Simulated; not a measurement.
# GeAg2S4Ba, a composed functional: a self-consistent calculation at fixed positions

Program: an electronic-structure code (development build), plane waves with its own PAW datasets. The cell is strained, with displaced atoms. It was generated, and needn't be a real material.

## Input

Lengths are in Å, energies in eV and positions fractional. Keys for the starting density, mixing and convergence are left out.

```yaml
crystal:
  lattice:
    - [-3.332554, 3.222837, 3.746004]
    - [3.425069, -3.427262, 3.998905]
    - [3.486368, 3.581077, -3.920111]
  atoms:
    - { symbol: Ge, position: [0.478249, 0.485371, 0.008881] }
    - { symbol: Ag, position: [0.762115, 0.252296, 0.502437] }
    - { symbol: Ag, position: [0.217677, 0.721676, 0.490975] }
    - { symbol: S, position: [0.530316, 0.523121, 0.393907] }
    - { symbol: S, position: [0.473956, 0.842642, 0.016342] }
    - { symbol: S, position: [0.13635, 0.123114, 0.595488] }
    - { symbol: S, position: [0.87324, 0.476647, 0.020527] }
    - { symbol: Ba, position: [0.998404, 0.004378, 0.002199] }
kpoints:
  mp_grid: { grid: [2, 2, 3], shift: [0, 0, 0] }
magnetization:
  spin_polarized: false
scf:
  occupations: { method: fermi_dirac }
hamiltonian:
  pseudopotentials: { kind: paw }
  xc:
    exchange: pbe
    correlation: pbe
    exx: { coeff: 0.484, omega: 0.255 }
basis:
  ecutwfc: 420
```

## Result

The hybrid ran on the mesh above. Its free energy and density were then corrected to a 4×4×4 mesh, by adding the change that a PBE run showed between the two meshes.

- Free energy: -29068.7380 eV per cell, -3633.5922 eV per atom (its zero depends on the PAW datasets)
- Valence electrons: 86
- k-points at the start of the run: 8
- Spin: not polarised

Electrons near each atom are the smooth valence density's integral over a sphere (radii in Å: Ge 1.40, Ag 1.40, S 1.32, Ba 1.40). The spheres may overlap, only waves up to 11 Å⁻¹ are summed, and the values aren't ionic charges.

| Atom | Electrons |
|---|---|
| Ge 1 | 13.11 |
| Ag 2 | 18.08 |
| Ag 3 | 18.12 |
| S 4 | 5.43 |
| S 5 | 5.42 |
| S 6 | 5.40 |
| S 7 | 5.43 |
| Ba 8 | 7.34 |

Long-wave Fourier components of the smooth valence density, as the integral over the cell of the density times exp(-iG·r), in electrons:

| h k l | d, Å | Re | Im |
|---|---|---|---|
| 0 1 -1 | 5.243 | -6.94 | -1.42 |
| 0 1 0 | 5.216 | -11.7 | -0.90 |
| 1 0 -1 | 5.088 | -11.6 | -2.07 |
| 1 0 0 | 4.975 | -3.54 | -1.30 |
| 0 0 1 | 4.957 | -12.5 | -2.70 |
| 1 -1 0 | 4.735 | -11.9 | 1.32 |
| 1 1 -1 | 3.868 | -20.1 | -1.16 |
| 1 -1 -1 | 3.452 | 32.1 | 0.53 |
| 1 -1 1 | 3.396 | 31.9 | 1.17 |
| 1 1 -2 | 3.080 | 38.7 | -3.34 |
| 0 2 -1 | 3.078 | 36.1 | 13.9 |
| 1 1 0 | 3.019 | 37.0 | -2.52 |
| 2 0 -1 | 2.919 | 35.7 | 13.6 |
| 0 1 -2 | 2.918 | -5.86 | 3.17 |

This state isn't known to be the ground state.
